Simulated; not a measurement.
# Si2Mn2U, r2SCAN with spin-orbit coupling: a self-consistent calculation at fixed positions

Program: an electronic-structure code (development build), plane waves with its own PAW datasets. The cell is a known structure type with other elements put in, at an estimated volume. It was generated, and needn't be a real material.

## Input

Lengths are in Å, energies in eV and positions fractional. Keys for the starting density, mixing and convergence are left out.

```yaml
crystal:
  lattice:
    - [0.0, 3.984274, 0.0]
    - [3.984274, 0.0, 0.0]
    - [1.992137, 1.992137, -4.998546]
  atoms:
    - { symbol: Si, position: [0.38, 0.38, 0.24] }
    - { symbol: Si, position: [0.62, 0.62, 0.76] }
    - { symbol: Mn, position: [0.75, 0.25, 0.5], spin: 4.5, spin_axis: [0.34719, 0.34719, -0.87116] }
    - { symbol: Mn, position: [0.25, 0.75, 0.5], spin: 4.5, spin_axis: [0.34719, 0.34719, -0.87116] }
    - { symbol: U, position: [0.0, 0.0, 0.0], spin: 2, spin_axis: [0.34719, 0.34719, -0.87116] }
kpoints:
  mp_grid: { grid: [5, 5, 4], shift: [0.5, 0.5, 0.5] }
magnetization:
  noncollinear: true
  spin_orbit: true
scf:
  occupations: { method: fermi_dirac }
hamiltonian:
  pseudopotentials: { kind: paw_fr }
  xc: r2scan
basis:
  ecutwfc: 500
```

## Result

- Free energy: -23155.3892 eV per cell, -4631.0778 eV per atom (its zero depends on the PAW datasets)
- Energy extrapolated to zero smearing: -23155.3118 eV per cell
- Valence electrons: 52
- k-points at the start of the run: 30
- Spin: spinor wavefunctions
- Total spin moment of the cell: about (0.6, 0.6, -1.6) μB

Electrons near each atom are the smooth valence density's integral over a sphere (radii in Å: Si 1.40, Mn 1.40, U 1.40). The spheres may overlap, only waves up to 11 Å⁻¹ are summed, and the values aren't ionic charges. The spin moments are the program's own, under a smooth weight round each atom that overlaps its neighbours', so an atom can show some of a neighbour's spin and they needn't add up to the total.

| Atom | Electrons | Spin moment (x, y, z), μB |
|---|---|---|
| Si 1 | 3.88 | -0.01, -0.01, 0.03 |
| Si 2 | 3.88 | -0.01, -0.01, 0.03 |
| Mn 3 | 14.82 | 0.74, 0.74, -1.86 |
| Mn 4 | 14.82 | 0.74, 0.74, -1.86 |
| U 5 | 10.83 | -0.63, -0.63, 1.59 |

Long-wave Fourier components of the smooth valence density, as the integral over the cell of the density times exp(-iG·r), in electrons:

| h k l | d, Å | Re | Im |
|---|---|---|---|
| 0 0 1 | 4.998 | -16.0 | 0.00 |
| 0 1 0 | 3.701 | 4.77 | 0.00 |
| 1 0 0 | 3.701 | 4.77 | 0.00 |
| 0 1 1 | 3.701 | 4.76 | 0.00 |
| 1 0 1 | 3.701 | 4.76 | 0.00 |
| 1 1 1 | 2.817 | -13.4 | 0.00 |
| 1 -1 0 | 2.817 | -13.4 | 0.00 |
| 0 1 2 | 2.556 | 4.78 | 0.00 |
| 0 1 -1 | 2.556 | 4.78 | 0.00 |
| 1 0 2 | 2.556 | 4.78 | 0.00 |
| 1 0 -1 | 2.556 | 4.78 | 0.00 |
| 0 0 2 | 2.499 | 20.8 | 0.00 |
| 1 1 0 | 2.454 | 21.7 | 0.00 |
| 1 1 2 | 2.454 | 21.7 | 0.00 |

This state isn't known to be the ground state. An open f shell has many self-consistent states, and a run often ends in a higher one.
